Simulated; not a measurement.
# Rh4Zr2, PBE0: a self-consistent calculation at fixed positions

Program: an electronic-structure code (development build), plane waves with its own PAW datasets. The cell is a known structure type with other elements put in, then strained and with its atoms displaced. It was generated, and needn't be a real material.

## Input

Lengths are in Å, energies in eV and positions fractional. Keys for the starting density, mixing and convergence are left out.

```yaml
crystal:
  lattice:
    - [-0.00299, 3.54537, 3.57303]
    - [3.619782, 0.014184, 3.555856]
    - [3.641249, 3.549663, -0.007283]
  atoms:
    - { symbol: Rh, position: [0.578823, 0.652664, 0.623591] }
    - { symbol: Rh, position: [0.133532, 0.628582, 0.607707] }
    - { symbol: Rh, position: [0.648986, 0.62459, 0.10494] }
    - { symbol: Rh, position: [0.680302, 0.092341, 0.605388] }
    - { symbol: Zr, position: [0.997327, 0.989091, 0.995923] }
    - { symbol: Zr, position: [0.244232, 0.225501, 0.255008] }
kpoints:
  mp_grid: { grid: [3, 3, 3], shift: [0, 0, 0] }
magnetization:
  spin_polarized: false
scf:
  occupations: { method: fermi_dirac }
hamiltonian:
  pseudopotentials: { kind: paw }
  xc: pbe0
basis:
  ecutwfc: 420
```

## Result

The hybrid ran on the mesh above. Its free energy and density were then corrected to a 4×5×4 mesh, by adding the change that a PBE run showed between the two meshes.

- Free energy: -33991.2696 eV per cell, -5665.2116 eV per atom (its zero depends on the PAW datasets)
- Valence electrons: 92
- k-points at the start of the run: 14
- Spin: not polarised

Electrons near each atom are the smooth valence density's integral over a sphere (radii in Å: Rh 1.40, Zr 1.40). The spheres may overlap, only waves up to 11 Å⁻¹ are summed, and the values aren't ionic charges.

| Atom | Electrons |
|---|---|
| Rh 1 | 16.81 |
| Rh 2 | 16.89 |
| Rh 3 | 16.77 |
| Rh 4 | 16.88 |
| Zr 5 | 10.04 |
| Zr 6 | 10.07 |

Long-wave Fourier components of the smooth valence density, as its integral over the cell times exp(-iG·r), in electrons:

| h k l | d, Å | Re | Im |
|---|---|---|---|
| 0 0 1 | 4.146 | -12.0 | 9.81 |
| 1 0 0 | 4.139 | -7.99 | 11.3 |
| 1 1 1 | 4.135 | -13.4 | -8.75 |
| 0 1 0 | 4.113 | -5.87 | 15.1 |
| 0 1 1 | 3.632 | -6.52 | -0.73 |
| 1 1 0 | 3.568 | 2.39 | -0.69 |
| 1 0 1 | 3.540 | 0.51 | 1.10 |
| 1 0 -1 | 2.554 | 8.46 | 2.70 |
| 1 1 2 | 2.542 | 9.20 | 1.31 |
| 1 2 1 | 2.537 | 9.14 | 1.01 |
| 1 -1 0 | 2.529 | 9.48 | 6.99 |
| 2 1 1 | 2.517 | 9.07 | -6.82 |
| 0 1 -1 | 2.510 | 8.89 | -1.37 |
| 0 1 2 | 2.188 | 15.1 | 14.3 |

This state isn't known to be the ground state.
